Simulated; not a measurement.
# F6PdK2, PBE: a self-consistent calculation at fixed positions

Program: an electronic-structure code (development build), plane waves with its own PAW datasets. The cell is disordered. It was generated, and needn't be a real material.

## Input

Lengths are in Å, energies in eV and positions fractional. Keys for the starting density, mixing and convergence are left out.

```yaml
crystal:
  lattice:
    - [5.395657, -0.114544, 0.503399]
    - [0.042771, 5.095593, -0.432311]
    - [-0.594997, -0.687328, 4.922069]
  atoms:
    - { symbol: F, position: [0.879034, 0.752403, 0.904882] }
    - { symbol: F, position: [0.194728, 0.334497, 0.895758] }
    - { symbol: F, position: [0.358928, 0.245513, 0.261491] }
    - { symbol: F, position: [0.35125, 0.230587, 0.594619] }
    - { symbol: F, position: [0.977027, 0.20422, 0.065232] }
    - { symbol: F, position: [0.086185, 0.544699, 0.19199] }
    - { symbol: Pd, position: [0.663686, 0.549042, 0.17764] }
    - { symbol: K, position: [0.828099, 0.149217, 0.545828] }
    - { symbol: K, position: [0.324665, 0.754227, 0.70589] }
kpoints:
  mp_grid: { grid: [4, 4, 4], shift: [0.5, 0.0, 0.0] }
magnetization:
  spin_polarized: false
scf:
  occupations: { method: fermi_dirac }
  lower_state_search: "off"
hamiltonian:
  pseudopotentials: { kind: paw }
  xc: pbe
basis:
  ecutwfc: 420
```

## Result

- Free energy: -14887.2656 eV per cell, -1654.1406 eV per atom (its zero depends on the PAW datasets)
- Energy extrapolated to zero smearing: -14887.1124 eV per cell
- Valence electrons: 78
- k-points at the start of the run: 32
- Spin: not polarised

Electrons near each atom are the smooth valence density's integral over a sphere (radii in Å: F 0.96, Pd 1.40, K 1.40). The spheres may overlap, only waves up to 11 Å⁻¹ are summed, and the values aren't ionic charges.

| Atom | Electrons |
|---|---|
| F 1 | 6.61 |
| F 2 | 6.61 |
| F 3 | 6.59 |
| F 4 | 6.61 |
| F 5 | 6.61 |
| F 6 | 6.62 |
| Pd 7 | 16.87 |
| K 8 | 7.86 |
| K 9 | 7.85 |

Long-wave Fourier components of the smooth valence density, as its integral over the cell times exp(-iG·r), in electrons:

| h k l | d, Å | Re | Im |
|---|---|---|---|
| 1 0 0 | 5.417 | 3.22 | -1.03 |
| 0 1 0 | 4.986 | -16.6 | -10.2 |
| 0 0 1 | 4.880 | 10.9 | -8.72 |
| 0 1 -1 | 3.953 | -8.13 | -9.55 |
| 1 -1 0 | 3.718 | 13.9 | -1.24 |
| 1 0 -1 | 3.680 | 0.18 | 1.74 |
| 1 1 0 | 3.621 | -7.00 | -3.78 |
| 1 0 1 | 3.574 | 20.6 | 7.12 |
| 1 1 -1 | 3.197 | 0.37 | -8.91 |
| 1 -1 1 | 3.189 | -0.28 | -6.13 |
| 0 1 1 | 3.155 | -15.1 | 20.0 |
| 1 -1 -1 | 2.770 | 15.8 | 5.86 |
| 2 0 0 | 2.708 | -9.14 | 6.72 |
| 1 1 1 | 2.685 | -13.0 | -4.01 |

This state isn't known to be the ground state.
